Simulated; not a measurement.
# C2Cl2O4Pb2, LDA: a self-consistent calculation at fixed positions

Program: an electronic-structure code (development build), plane waves with its own PAW datasets. The cell is a slab in vacuum. It was generated, and needn't be a real material.

## Input

Lengths are in Å, energies in eV and positions fractional. Keys for the starting density, mixing and convergence are left out.

```yaml
crystal:
  lattice:
    - [9.044498, 0.0, 0.0]
    - [0.013733, 4.084688, 0.0]
    - [0.0, 0.0, 11.975835]
  atoms:
    - { symbol: C, position: [0.515223, 0.613338, 0.121138] }
    - { symbol: C, position: [0.529461, 0.315962, 0.215114] }
    - { symbol: Cl, position: [0.890784, 0.258955, 0.091093] }
    - { symbol: Cl, position: [0.152357, 0.66972, 0.246377] }
    - { symbol: O, position: [0.629964, 0.765607, 0.11528] }
    - { symbol: O, position: [0.393947, 0.669874, 0.066962] }
    - { symbol: O, position: [0.41791, 0.177985, 0.225509] }
    - { symbol: O, position: [0.639744, 0.27516, 0.265845] }
    - { symbol: Pb, position: [0.805931, 0.723521, 0.265352] }
    - { symbol: Pb, position: [0.228013, 0.215052, 0.075887] }
kpoints:
  mp_grid: { grid: [2, 5, 1], shift: [0.0, 0.0, 0.0] }
magnetization:
  spin_polarized: false
scf:
  occupations: { method: fermi_dirac }
  lower_state_search: "off"
hamiltonian:
  pseudopotentials: { kind: paw }
  xc: lda
basis:
  ecutwfc: 420
```

## Result

- Free energy: -27998.8834 eV per cell, -2799.8883 eV per atom (its zero depends on the PAW datasets)
- Energy extrapolated to zero smearing: -27998.8834 eV per cell
- Valence electrons: 74
- k-points at the start of the run: 6
- Spin: not polarised

Electrons near each atom are the smooth valence density's integral over a sphere (radii in Å: C 1.06, Cl 1.28, O 0.95, Pb 1.40). The spheres may overlap, only waves up to 11 Å⁻¹ are summed, and the values aren't ionic charges.

| Atom | Electrons |
|---|---|
| C 1 | 5.53 |
| C 2 | 6.30 |
| Cl 3 | 6.12 |
| Cl 4 | 6.12 |
| O 5 | 5.98 |
| O 6 | 5.87 |
| O 7 | 6.08 |
| O 8 | 6.09 |
| Pb 9 | 11.79 |
| Pb 10 | 11.79 |

Long-wave Fourier components of the smooth valence density, as its integral over the cell times exp(-iG·r), in electrons:

| h k l | d, Å | Re | Im |
|---|---|---|---|
| 0 0 1 | 11.976 | 30.1 | -54.1 |
| 1 0 0 | 9.044 | -9.70 | 1.39 |
| 1 0 1 | 7.217 | 1.03 | -1.33 |
| 1 0 -1 | 7.217 | -11.9 | -16.5 |
| 0 0 2 | 5.988 | -17.4 | -27.9 |
| 1 0 2 | 4.993 | -4.20 | -6.35 |
| 1 0 -2 | 4.993 | 10.2 | -21.0 |
| 2 0 0 | 4.522 | -9.95 | 1.62 |
| 2 0 1 | 4.231 | -3.29 | 8.87 |
| 2 0 -1 | 4.231 | -2.46 | -4.02 |
| 0 1 0 | 4.085 | -5.78 | -1.32 |
| 0 0 3 | 3.992 | -2.46 | 0.23 |
| 0 1 1 | 3.866 | -0.51 | 0.32 |
| 0 1 -1 | 3.866 | -2.41 | -9.03 |

This state isn't known to be the ground state.
